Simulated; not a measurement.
# SnAs2S6K2, r2SCAN: a self-consistent calculation at fixed positions

Program: an electronic-structure code (development build), plane waves with its own PAW datasets. The cell is disordered. It was generated, and needn't be a real material.

## Input

Lengths are in Å, energies in eV and positions fractional. Keys for the starting density, mixing and convergence are left out.

```yaml
crystal:
  lattice:
    - [6.419313, -1.326524, -0.444029]
    - [1.413375, 6.478066, 0.837666]
    - [0.924477, -1.657287, 6.599037]
  atoms:
    - { symbol: Sn, position: [0.630008, 0.281272, 0.158669] }
    - { symbol: As, position: [0.372532, 0.304257, 0.540816] }
    - { symbol: As, position: [0.462136, 0.910976, 0.806558] }
    - { symbol: S, position: [0.175034, 0.606713, 0.393939] }
    - { symbol: S, position: [0.637879, 0.541643, 0.736076] }
    - { symbol: S, position: [0.052386, 0.19731, 0.33189] }
    - { symbol: S, position: [0.10481, 0.921499, 0.647421] }
    - { symbol: S, position: [0.819585, 0.194799, 0.675591] }
    - { symbol: S, position: [0.295159, 0.900028, 0.180146] }
    - { symbol: K, position: [0.726731, 0.820035, 0.359632] }
    - { symbol: K, position: [0.077553, 0.523576, 0.932708] }
kpoints:
  mp_grid: { grid: [3, 3, 3], shift: [0.5, 0.0, 0.5] }
magnetization:
  spin_polarized: false
scf:
  occupations: { method: fermi_dirac }
  lower_state_search: "off"
hamiltonian:
  pseudopotentials: { kind: paw }
  xc: r2scan
basis:
  ecutwfc: 500
```

## Result

- Free energy: -24286.0866 eV per cell, -2207.8261 eV per atom (its zero depends on the PAW datasets)
- Energy extrapolated to zero smearing: -24286.0076 eV per cell
- Valence electrons: 98
- k-points at the start of the run: 14
- Spin: not polarised

Electrons near each atom are the smooth valence density's integral over a sphere (radii in Å: Sn 1.40, As 1.40, S 1.32, K 1.40). The spheres may overlap, only waves up to 11 Å⁻¹ are summed, and the values aren't ionic charges.

| Atom | Electrons |
|---|---|
| Sn 1 | 11.93 |
| As 2 | 13.62 |
| As 3 | 13.59 |
| S 4 | 5.04 |
| S 5 | 5.08 |
| S 6 | 5.03 |
| S 7 | 5.03 |
| S 8 | 5.05 |
| S 9 | 5.04 |
| K 10 | 7.83 |
| K 11 | 7.82 |

Long-wave Fourier components of the smooth valence density, as the integral over the cell of the density times exp(-iG·r), in electrons:

| h k l | d, Å | Re | Im |
|---|---|---|---|
| 0 0 1 | 6.795 | -9.91 | 4.83 |
| 0 1 0 | 6.659 | 3.30 | -9.17 |
| 1 0 0 | 6.526 | -16.7 | -5.78 |
| 1 0 1 | 5.006 | 5.47 | 0.03 |
| 0 1 -1 | 4.974 | 6.12 | 2.94 |
| 1 1 0 | 4.690 | -4.24 | 4.78 |
| 1 -1 0 | 4.632 | -9.86 | -4.77 |
| 0 1 1 | 4.564 | -6.90 | 9.74 |
| 1 0 -1 | 4.456 | -6.33 | 12.0 |
| 1 -1 1 | 4.109 | -29.0 | -5.73 |
| 1 1 1 | 3.902 | 11.3 | -16.8 |
| 1 1 -1 | 3.819 | -7.08 | -2.33 |
| 1 -1 -1 | 3.597 | -21.0 | 3.44 |
| 0 0 2 | 3.398 | -8.50 | 0.62 |

This state isn't known to be the ground state.
